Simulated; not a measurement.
# Dy3Pr, PBE: a self-consistent calculation at fixed positions

Program: an electronic-structure code (development build), plane waves with its own PAW datasets. The cell is a known structure type with other elements put in, at an estimated volume. It was generated, and needn't be a real material.

## Input

Lengths are in Å, energies in eV and positions fractional. Keys for the starting density, mixing and convergence are left out.

```yaml
crystal:
  lattice:
    - [4.683614, 0.0, 0.0]
    - [0.0, 4.683614, 0.0]
    - [0.0, 0.0, 4.683614]
  atoms:
    - { symbol: Dy, position: [0.0, 0.5, 0.5] }
    - { symbol: Dy, position: [0.5, 0.0, 0.5] }
    - { symbol: Dy, position: [0.5, 0.5, 0.0] }
    - { symbol: Pr, position: [0.0, 0.0, 0.0] }
kpoints:
  mp_grid: { grid: [4, 4, 4], shift: [0.0, 0.0, 0.0] }
magnetization:
  spin_polarized: false
scf:
  occupations: { method: cold, width: 0.065 }
  lower_state_search: "off"
hamiltonian:
  pseudopotentials: { kind: paw }
  xc: pbe
basis:
  ecutwfc: 420
```

## Result

- Free energy: -38738.0712 eV per cell, -9684.5178 eV per atom (its zero depends on the PAW datasets)
- Energy extrapolated to zero smearing: -38738.0819 eV per cell
- Valence electrons: 73
- k-points at the start of the run: 10
- Spin: not polarised

Electrons near each atom are the smooth valence density's integral over a sphere (radii in Å: Dy 1.40, Pr 1.40). The spheres may overlap, only waves up to 11 Å⁻¹ are summed, and the values aren't ionic charges.

| Atom | Electrons |
|---|---|
| Dy 1 | 18.11 |
| Dy 2 | 18.11 |
| Dy 3 | 18.11 |
| Pr 4 | 10.65 |

Long-wave Fourier components of the smooth valence density, as its integral over the cell times exp(-iG·r), in electrons:

| h k l | d, Å | Re | Im |
|---|---|---|---|
| 0 0 1 | 4.684 | -7.21 | 0.00 |
| 0 1 0 | 4.684 | -7.21 | 0.00 |
| 1 0 0 | 4.684 | -7.21 | 0.00 |
| 0 1 1 | 3.312 | -7.17 | 0.00 |
| 0 1 -1 | 3.312 | -7.17 | 0.00 |
| 1 0 1 | 3.312 | -7.17 | 0.00 |
| 1 0 -1 | 3.312 | -7.17 | 0.00 |
| 1 1 0 | 3.312 | -7.17 | 0.00 |
| 1 -1 0 | 3.312 | -7.17 | 0.00 |
| 1 1 1 | 2.704 | 39.8 | 0.00 |
| 1 1 -1 | 2.704 | 39.8 | 0.00 |
| 1 -1 1 | 2.704 | 39.8 | 0.00 |
| 1 -1 -1 | 2.704 | 39.8 | 0.00 |
| 0 0 2 | 2.342 | 34.5 | 0.00 |

This state isn't known to be the ground state.
